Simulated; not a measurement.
# SbTe, r2SCAN: a self-consistent calculation at fixed positions

Program: an electronic-structure code (development build), plane waves with its own PAW datasets. The cell is a known structure type with other elements put in, at an estimated volume. It was generated, and needn't be a real material.

## Input

Lengths are in Å, energies in eV and positions fractional. Keys for the starting density, mixing and convergence are left out.

```yaml
crystal:
  lattice:
    - [0.0, 3.071894, 3.071894]
    - [3.071894, 0.0, 3.071894]
    - [3.071894, 3.071894, 0.0]
  atoms:
    - { symbol: Sb, position: [0.0, 0.0, 0.0] }
    - { symbol: Te, position: [0.5, 0.5, 0.5] }
kpoints:
  mp_grid: { grid: [5, 5, 5], shift: [0.0, 0.0, 0.0] }
magnetization:
  spin_polarized: false
scf:
  occupations: { method: gaussian, width: 0.0825 }
  lower_state_search: "off"
hamiltonian:
  pseudopotentials: { kind: paw }
  xc: r2scan
basis:
  ecutwfc: 500
```

## Result

- Free energy: -13493.7487 eV per cell, -6746.8744 eV per atom (its zero depends on the PAW datasets)
- Energy extrapolated to zero smearing: -13493.7433 eV per cell
- Valence electrons: 31
- k-points at the start of the run: 10
- Spin: not polarised

Electrons near each atom are the smooth valence density's integral over a sphere (radii in Å: Sb 1.40, Te 1.40). The spheres may overlap, only waves up to 11 Å⁻¹ are summed, and the values aren't ionic charges.

| Atom | Electrons |
|---|---|
| Sb 1 | 13.01 |
| Te 2 | 14.06 |

Long-wave Fourier components of the smooth valence density, as the integral over the cell of the density times exp(-iG·r), in electrons:

| h k l | d, Å | Re | Im |
|---|---|---|---|
| 0 0 1 | 3.547 | -0.65 | 0.00 |
| 0 1 0 | 3.547 | -0.65 | 0.00 |
| 1 0 0 | 3.547 | -0.65 | 0.00 |
| 1 1 1 | 3.547 | -0.65 | 0.00 |
| 0 1 1 | 3.072 | 18.6 | 0.00 |
| 1 0 1 | 3.072 | 18.6 | 0.00 |
| 1 1 0 | 3.072 | 18.6 | 0.00 |
| 0 1 -1 | 2.172 | 13.1 | 0.00 |
| 1 0 -1 | 2.172 | 13.1 | 0.00 |
| 1 1 2 | 2.172 | 13.1 | 0.00 |
| 1 2 1 | 2.172 | 13.1 | 0.00 |
| 1 -1 0 | 2.172 | 13.1 | 0.00 |
| 2 1 1 | 2.172 | 13.1 | 0.00 |
| 0 1 2 | 1.852 | -0.04 | 0.00 |

This state isn't known to be the ground state.
